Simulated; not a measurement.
# Sn4Fe2, a composed functional: a self-consistent calculation at fixed positions

Program: an electronic-structure code (development build), plane waves with its own PAW datasets. The cell matches entry 1524518 of the Crystallography Open Database, at 0.987 times its volume per atom.

## Input

Lengths are in Å, energies in eV and positions fractional. Keys for the starting density, mixing and convergence are left out.

```yaml
crystal:
  lattice:
    - [-3.25475447, 3.25475447, 2.65049206]
    - [3.25475447, -3.25475447, 2.65049206]
    - [3.25475447, 3.25475447, -2.65049206]
  atoms:
    - { symbol: Sn, position: [0.6603, 0.1603, 0.8206] }
    - { symbol: Sn, position: [0.1603, 0.3397, 0.5] }
    - { symbol: Sn, position: [0.3397, 0.8397, 0.1794] }
    - { symbol: Sn, position: [0.8397, 0.6603, 0.5] }
    - { symbol: Fe, position: [0.25, 0.25, 0.0] }
    - { symbol: Fe, position: [0.75, 0.75, 0.0] }
kpoints:
  mp_grid: { grid: [3, 3, 2], shift: [0, 0, 0] }
magnetization:
  spin_polarized: false
scf:
  occupations: { method: fermi_dirac, width: 0.0258 }
hamiltonian:
  pseudopotentials: { kind: paw }
  xc: { preset: r2scan0, exx: 0.11 }
basis:
  ecutwfc: 500
```

## Result

The hybrid ran on the mesh above. Its free energy and density were then corrected to a 5×5×4 mesh, by adding the change that an r2SCAN run showed between the two meshes.

- Free energy: -33120.2858 eV per cell, -5520.0476 eV per atom (its zero depends on the PAW datasets)
- Valence electrons: 88
- k-points at the start of the run: 8
- Spin: not polarised

Electrons near each atom are the smooth valence density's integral over a sphere (radii in Å: Sn 1.40, Fe 1.40). The spheres may overlap, only waves up to 11 Å⁻¹ are summed, and the values aren't ionic charges.

| Atom | Electrons |
|---|---|
| Sn 1 | 12.29 |
| Sn 2 | 12.28 |
| Sn 3 | 12.29 |
| Sn 4 | 12.28 |
| Fe 5 | 15.75 |
| Fe 6 | 15.75 |

Long-wave Fourier components of the smooth valence density, as its integral over the cell times exp(-iG·r), in electrons:

| h k l | d, Å | Re | Im |
|---|---|---|---|
| 0 0 1 | 4.603 | 15.2 | 0.00 |
| 1 -1 0 | 4.603 | 15.3 | 0.00 |
| 1 -1 1 | 3.255 | 9.17 | 0.00 |
| 1 -1 -1 | 3.255 | 9.17 | 0.00 |
| 1 1 -1 | 2.651 | 7.81 | 0.00 |
| 0 1 1 | 2.552 | 21.3 | 0.00 |
| 0 1 -2 | 2.552 | -21.3 | 0.00 |
| 1 0 1 | 2.552 | -21.3 | 0.00 |
| 1 0 -2 | 2.552 | 21.3 | 0.00 |
| 1 -2 0 | 2.552 | -21.3 | 0.00 |
| 1 -2 1 | 2.552 | 21.3 | 0.00 |
| 2 -1 0 | 2.552 | 21.3 | 0.00 |
| 2 -1 -1 | 2.552 | -21.3 | 0.00 |
| 0 0 2 | 2.301 | 23.5 | 0.00 |

This state isn't known to be the ground state.
